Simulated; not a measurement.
# SnSe4Cu2Zn, a composed functional: a self-consistent calculation at fixed positions

Program: an electronic-structure code (development build), plane waves with its own PAW datasets. The cell is strained, with displaced atoms. It was generated, and needn't be a real material.

## Input

Lengths are in Å, energies in eV and positions fractional. Keys for the starting density, mixing and convergence are left out.

```yaml
crystal:
  lattice:
    - [-0.203803, 5.638726, 0.115996]
    - [5.50741, -0.203803, -0.178645]
    - [2.829842, 2.601859, -5.698847]
  atoms:
    - { symbol: Sn, position: [0.49081, 0.480078, 0.9996] }
    - { symbol: Se, position: [0.629117, 0.624617, 0.256291] }
    - { symbol: Se, position: [0.378473, 0.876836, 0.733729] }
    - { symbol: Se, position: [0.139785, 0.119091, 0.240901] }
    - { symbol: Se, position: [0.893597, 0.397274, 0.746512] }
    - { symbol: Cu, position: [0.74782, 0.256776, 0.511252] }
    - { symbol: Cu, position: [0.253177, 0.744371, 0.498635] }
    - { symbol: Zn, position: [0.983018, 0.969566, 0.031738] }
kpoints:
  mp_grid: { grid: [4, 4, 3], shift: [0.0, 0.5, 0.0] }
magnetization:
  spin_polarized: false
scf:
  occupations: { method: fermi_dirac }
  lower_state_search: "off"
hamiltonian:
  pseudopotentials: { kind: paw }
  xc: { exchange: slater, correlation: pbe }
basis:
  ecutwfc: 420
```

## Result

- Free energy: -43464.8434 eV per cell, -5433.1054 eV per atom (its zero depends on the PAW datasets)
- Energy extrapolated to zero smearing: -43464.8394 eV per cell
- Valence electrons: 128
- k-points at the start of the run: 24
- Spin: not polarised

Electrons near each atom are the smooth valence density's integral over a sphere (radii in Å: Sn 1.40, Se 1.40, Cu 1.40, Zn 1.40). The spheres may overlap, only waves up to 11 Å⁻¹ are summed, and the values aren't ionic charges.

| Atom | Electrons |
|---|---|
| Sn 1 | 12.60 |
| Se 2 | 15.23 |
| Se 3 | 15.14 |
| Se 4 | 15.34 |
| Se 5 | 15.19 |
| Cu 6 | 18.59 |
| Cu 7 | 18.83 |
| Zn 8 | 11.53 |

Long-wave Fourier components of the smooth valence density, as its integral over the cell times exp(-iG·r), in electrons:

| h k l | d, Å | Re | Im |
|---|---|---|---|
| 0 0 1 | 5.656 | -14.4 | -0.97 |
| 1 0 0 | 5.113 | -1.26 | -1.11 |
| 0 1 1 | 5.062 | 1.25 | -4.81 |
| 1 0 1 | 4.963 | 0.42 | -0.22 |
| 0 1 0 | 4.823 | -2.92 | 2.24 |
| 1 -1 0 | 4.076 | -13.1 | -3.67 |
| 1 1 1 | 3.796 | -13.5 | 2.64 |
| 1 -1 -1 | 3.427 | 51.8 | 48.1 |
| 0 1 2 | 3.201 | -2.80 | -6.74 |
| 1 -1 1 | 3.198 | 46.6 | -48.9 |
| 1 0 -1 | 3.188 | 2.61 | 0.71 |
| 1 1 2 | 3.177 | 47.4 | 43.1 |
| 1 1 0 | 3.127 | 41.9 | -40.3 |
| 1 0 2 | 3.079 | -1.36 | -2.17 |

This state isn't known to be the ground state.
